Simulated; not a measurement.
# Ni2Cl4, PBE: a self-consistent calculation at fixed positions

Program: an electronic-structure code (development build), plane waves with its own PAW datasets. The cell is disordered. It was generated, and needn't be a real material.

## Input

Lengths are in Å, energies in eV and positions fractional. Keys for the starting density, mixing and convergence are left out.

```yaml
crystal:
  lattice:
    - [5.177089, 0.276725, -0.696713]
    - [-0.596485, 5.859456, 0.022577]
    - [-0.226153, -0.199944, 4.639833]
  atoms:
    - { symbol: Ni, position: [0.730366, 0.681469, 0.03662] }
    - { symbol: Ni, position: [0.306116, 0.583465, 0.397286] }
    - { symbol: Cl, position: [0.368157, 0.238881, 0.834089] }
    - { symbol: Cl, position: [0.524813, 0.037862, 0.357516] }
    - { symbol: Cl, position: [0.005703, 0.123031, 0.171858] }
    - { symbol: Cl, position: [0.831953, 0.410949, 0.560204] }
kpoints:
  mp_grid: { grid: [4, 3, 4], shift: [0.5, 0.0, 0.0] }
magnetization:
  spin_polarized: false
scf:
  occupations: { method: fermi_dirac }
  lower_state_search: "off"
hamiltonian:
  pseudopotentials: { kind: paw }
  xc: pbe
basis:
  ecutwfc: 420
```

## Result

- Free energy: -15992.1896 eV per cell, -2665.3649 eV per atom (its zero depends on the PAW datasets)
- Energy extrapolated to zero smearing: -15991.9218 eV per cell
- Valence electrons: 64
- k-points at the start of the run: 24
- Spin: not polarised

Electrons near each atom are the smooth valence density's integral over a sphere (radii in Å: Ni 1.38, Cl 1.28). The spheres may overlap, only waves up to 11 Å⁻¹ are summed, and the values aren't ionic charges.

| Atom | Electrons |
|---|---|
| Ni 1 | 16.73 |
| Ni 2 | 16.73 |
| Cl 3 | 6.02 |
| Cl 4 | 6.02 |
| Cl 5 | 6.02 |
| Cl 6 | 6.05 |

Long-wave Fourier components of the smooth valence density, as its integral over the cell times exp(-iG·r), in electrons:

| h k l | d, Å | Re | Im |
|---|---|---|---|
| 0 1 0 | 5.877 | -15.7 | 8.76 |
| 1 0 0 | 5.135 | -8.42 | 2.28 |
| 0 0 1 | 4.566 | -0.26 | -15.1 |
| 1 -1 0 | 3.977 | 9.72 | 7.40 |
| 1 0 -1 | 3.777 | 6.75 | 18.3 |
| 1 1 0 | 3.765 | -5.51 | -1.58 |
| 0 1 -1 | 3.685 | -2.06 | 4.35 |
| 0 1 1 | 3.532 | 15.0 | 8.09 |
| 1 -1 -1 | 3.184 | 10.5 | -13.2 |
| 1 1 -1 | 3.171 | -19.9 | -5.87 |
| 1 0 1 | 3.136 | 0.02 | 20.3 |
| 0 2 0 | 2.939 | -0.70 | -24.1 |
| 1 -1 1 | 2.843 | 31.9 | -13.1 |
| 1 1 1 | 2.696 | -15.2 | -16.2 |

This state isn't known to be the ground state.
